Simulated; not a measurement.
# Si2Au, r2SCAN: a self-consistent calculation at fixed positions

Program: an electronic-structure code (development build), plane waves with its own PAW datasets. The cell is a known structure type with other elements put in, then strained and with its atoms displaced. It was generated, and needn't be a real material.

## Input

Lengths are in Å, energies in eV and positions fractional. Keys for the starting density, mixing and convergence are left out.

```yaml
crystal:
  lattice:
    - [3.754852, -0.000489, 0.004942]
    - [-1.877849, 3.247469, -0.018266]
    - [0.00554, -0.020446, 4.183651]
  atoms:
    - { symbol: Si, position: [0.408786, 0.69847, 0.54647] }
    - { symbol: Si, position: [0.676002, 0.369381, 0.482024] }
    - { symbol: Au, position: [0.047702, 0.03064, 0.982607] }
kpoints:
  mp_grid: { grid: [6, 6, 4], shift: [0.5, 0.0, 0.5] }
magnetization:
  spin_polarized: false
scf:
  occupations: { method: fermi_dirac }
  lower_state_search: "off"
hamiltonian:
  pseudopotentials: { kind: paw }
  xc: r2scan
basis:
  ecutwfc: 500
```

## Result

- Free energy: -14439.0319 eV per cell, -4813.0106 eV per atom (its zero depends on the PAW datasets)
- Energy extrapolated to zero smearing: -14439.0026 eV per cell
- Valence electrons: 27
- k-points at the start of the run: 72
- Spin: not polarised

Electrons near each atom are the smooth valence density's integral over a sphere (radii in Å: Si 1.40, Au 1.40). The spheres may overlap, only waves up to 11 Å⁻¹ are summed, and the values aren't ionic charges.

| Atom | Electrons |
|---|---|
| Si 1 | 3.90 |
| Si 2 | 3.87 |
| Au 3 | 17.82 |

Long-wave Fourier components of the smooth valence density, as its integral over the cell times exp(-iG·r), in electrons:

| h k l | d, Å | Re | Im |
|---|---|---|---|
| 0 0 1 | 4.184 | 10.5 | 1.96 |
| 1 -1 0 | 3.251 | 11.7 | -1.30 |
| 1 0 0 | 3.250 | 10.2 | -3.23 |
| 0 1 0 | 3.247 | 11.0 | -2.10 |
| 0 1 -1 | 2.577 | 10.5 | -3.12 |
| 1 -1 1 | 2.576 | 10.2 | 0.02 |
| 1 0 -1 | 2.570 | 9.93 | -4.14 |
| 1 0 1 | 2.563 | 10.8 | -2.23 |
| 1 -1 -1 | 2.558 | 10.3 | -2.15 |
| 0 1 1 | 2.553 | 10.4 | -0.95 |
| 0 0 2 | 2.092 | 7.89 | 1.60 |
| 2 -1 0 | 1.877 | 5.46 | -2.39 |
| 1 -2 0 | 1.876 | 5.85 | 0.47 |
| 1 1 0 | 1.875 | 5.32 | -2.86 |

This state isn't known to be the ground state.
